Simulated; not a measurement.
# P4Mg2Si2, revPBE: a self-consistent calculation at fixed positions

Program: an electronic-structure code (development build), plane waves with its own PAW datasets. The cell matches entry 1539501 of the Crystallography Open Database, at 1.005 times its volume per atom.

## Input

Lengths are in Å, energies in eV and positions fractional. Keys for the starting density, mixing and convergence are left out.

```yaml
crystal:
  lattice:
    - [0.0, 5.73061, 0.0]
    - [5.73061, 0.0, 0.0]
    - [2.865305, 2.865305, -5.055978]
  atoms:
    - { symbol: P, position: [0.375, 0.395, 0.75] }
    - { symbol: P, position: [0.605, 0.125, 0.25] }
    - { symbol: P, position: [0.875, 0.855, 0.75] }
    - { symbol: P, position: [0.145, 0.625, 0.25] }
    - { symbol: Mg, position: [0.5, 0.5, 0.0] }
    - { symbol: Mg, position: [0.25, 0.75, 0.5] }
    - { symbol: Si, position: [0.0, 0.0, 0.0] }
    - { symbol: Si, position: [0.75, 0.25, 0.5] }
kpoints:
  mp_grid: { grid: [4, 4, 4], shift: [0.0, 0.0, 0.5] }
magnetization:
  spin_polarized: false
scf:
  occupations: { method: cold, width: 0.1577 }
  lower_state_search: "off"
hamiltonian:
  pseudopotentials: { kind: paw }
  xc: revpbe
basis:
  ecutwfc: 420
```

## Result

- Free energy: -8160.3766 eV per cell, -1020.0471 eV per atom (its zero depends on the PAW datasets)
- Energy extrapolated to zero smearing: -8160.3766 eV per cell
- Valence electrons: 48
- k-points at the start of the run: 11
- Spin: not polarised

Electrons near each atom are the smooth valence density's integral over a sphere (radii in Å: P 1.39, Mg 1.40, Si 1.40). The spheres may overlap, only waves up to 11 Å⁻¹ are summed, and the values aren't ionic charges.

| Atom | Electrons |
|---|---|
| P 1 | 4.62 |
| P 2 | 4.62 |
| P 3 | 4.62 |
| P 4 | 4.62 |
| Mg 5 | 9.57 |
| Mg 6 | 9.57 |
| Si 7 | 3.13 |
| Si 8 | 3.13 |

Long-wave Fourier components of the smooth valence density, as its integral over the cell times exp(-iG·r), in electrons:

| h k l | d, Å | Re | Im |
|---|---|---|---|
| 0 1 0 | 4.986 | -6.74 | 6.74 |
| 0 1 1 | 4.986 | -6.74 | -6.74 |
| 1 0 0 | 4.986 | -6.74 | -6.74 |
| 1 0 1 | 4.986 | -6.74 | 6.74 |
| 1 1 0 | 3.162 | 16.9 | 8.16 |
| 1 1 2 | 3.162 | 16.9 | -8.16 |
| 1 -1 1 | 3.162 | 16.9 | 8.16 |
| 1 -1 -1 | 3.162 | 16.9 | -8.16 |
| 0 1 2 | 2.905 | -5.93 | 5.93 |
| 0 1 -1 | 2.905 | -5.93 | -5.93 |
| 1 0 2 | 2.905 | -5.93 | -5.93 |
| 1 0 -1 | 2.905 | -5.93 | 5.93 |
| 0 2 1 | 2.865 | 9.16 | 0.00 |
| 2 0 1 | 2.865 | 9.16 | 0.00 |

This state isn't known to be the ground state.
